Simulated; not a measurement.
# Ir4B4Ce2, r2SCAN: a self-consistent calculation at fixed positions

Program: an electronic-structure code (development build), plane waves with its own PAW datasets. The cell is a slab in vacuum. It was generated, and needn't be a real material.

## Input

Lengths are in Å, energies in eV and positions fractional. Keys for the starting density, mixing and convergence are left out.

```yaml
crystal:
  lattice:
    - [6.095645, 0.0, 0.0]
    - [-1.479442, -5.310674, 0.0]
    - [0.0, 0.0, 20.54096244]
  atoms:
    - { symbol: Ir, position: [0.902069, 0.877699, 0.44577131] }
    - { symbol: Ir, position: [0.337297, 0.988347, 0.49943543] }
    - { symbol: Ir, position: [0.730562, 0.633627, 0.55739189] }
    - { symbol: Ir, position: [0.294714, 0.49283, 0.49095578] }
    - { symbol: B, position: [0.186934, 0.203533, 0.43259002] }
    - { symbol: B, position: [0.045731, 0.675017, 0.50927811] }
    - { symbol: B, position: [0.427334, 0.293551, 0.56793169] }
    - { symbol: B, position: [0.588201, 0.852571, 0.48508072] }
    - { symbol: Ce, position: [0.945159, 0.186754, 0.58619271] }
    - { symbol: Ce, position: [0.698718, 0.273019, 0.41380729] }
kpoints:
  mp_grid: { grid: [3, 4, 1], shift: [0.0, 0.5, 0.0] }
magnetization:
  spin_polarized: false
scf:
  occupations: { method: methfessel_paxton, width: 0.0816 }
  lower_state_search: standard
hamiltonian:
  pseudopotentials: { kind: paw }
  xc: r2scan
efield:
  axis: 3
  dipole_correction: true
basis:
  ecutwfc: 500
```

## Result

- Free energy: -61599.7384 eV per cell, -6159.9738 eV per atom (its zero depends on the PAW datasets)
- Energy extrapolated to zero smearing: -61599.7385 eV per cell
- Valence electrons: 104
- k-points at the start of the run: 6
- Spin: not polarised

Electrons near each atom are the smooth valence density's integral over a sphere (radii in Å: Ir 1.40, B 1.15, Ce 1.40). The spheres may overlap, only waves up to 11 Å⁻¹ are summed, and the values aren't ionic charges.

| Atom | Electrons |
|---|---|
| Ir 1 | 16.31 |
| Ir 2 | 16.52 |
| Ir 3 | 16.07 |
| Ir 4 | 16.38 |
| B 5 | 3.02 |
| B 6 | 3.25 |
| B 7 | 2.70 |
| B 8 | 3.39 |
| Ce 9 | 9.23 |
| Ce 10 | 9.28 |

Long-wave Fourier components of the smooth valence density, as its integral over the cell times exp(-iG·r), in electrons:

| h k l | d, Å | Re | Im |
|---|---|---|---|
| 0 0 1 | 20.541 | -96.5 | -0.79 |
| 0 0 2 | 10.271 | 76.6 | 1.63 |
| 0 0 3 | 6.847 | -51.0 | -2.55 |
| 1 0 0 | 5.872 | 3.05 | 5.11 |
| 1 0 1 | 5.646 | -2.57 | -2.24 |
| 1 0 -1 | 5.646 | -0.98 | -2.43 |
| 0 1 0 | 5.311 | 3.13 | 4.60 |
| 0 1 1 | 5.142 | -3.51 | -10.5 |
| 0 1 -1 | 5.142 | -2.18 | -1.26 |
| 0 0 4 | 5.135 | 26.7 | 3.50 |
| 1 0 2 | 5.098 | 0.30 | -4.42 |
| 1 0 -2 | 5.098 | -3.44 | -5.53 |
| 0 1 2 | 4.717 | 3.22 | 17.5 |
| 0 1 -2 | 4.717 | 0.97 | 0.39 |

This state isn't known to be the ground state.
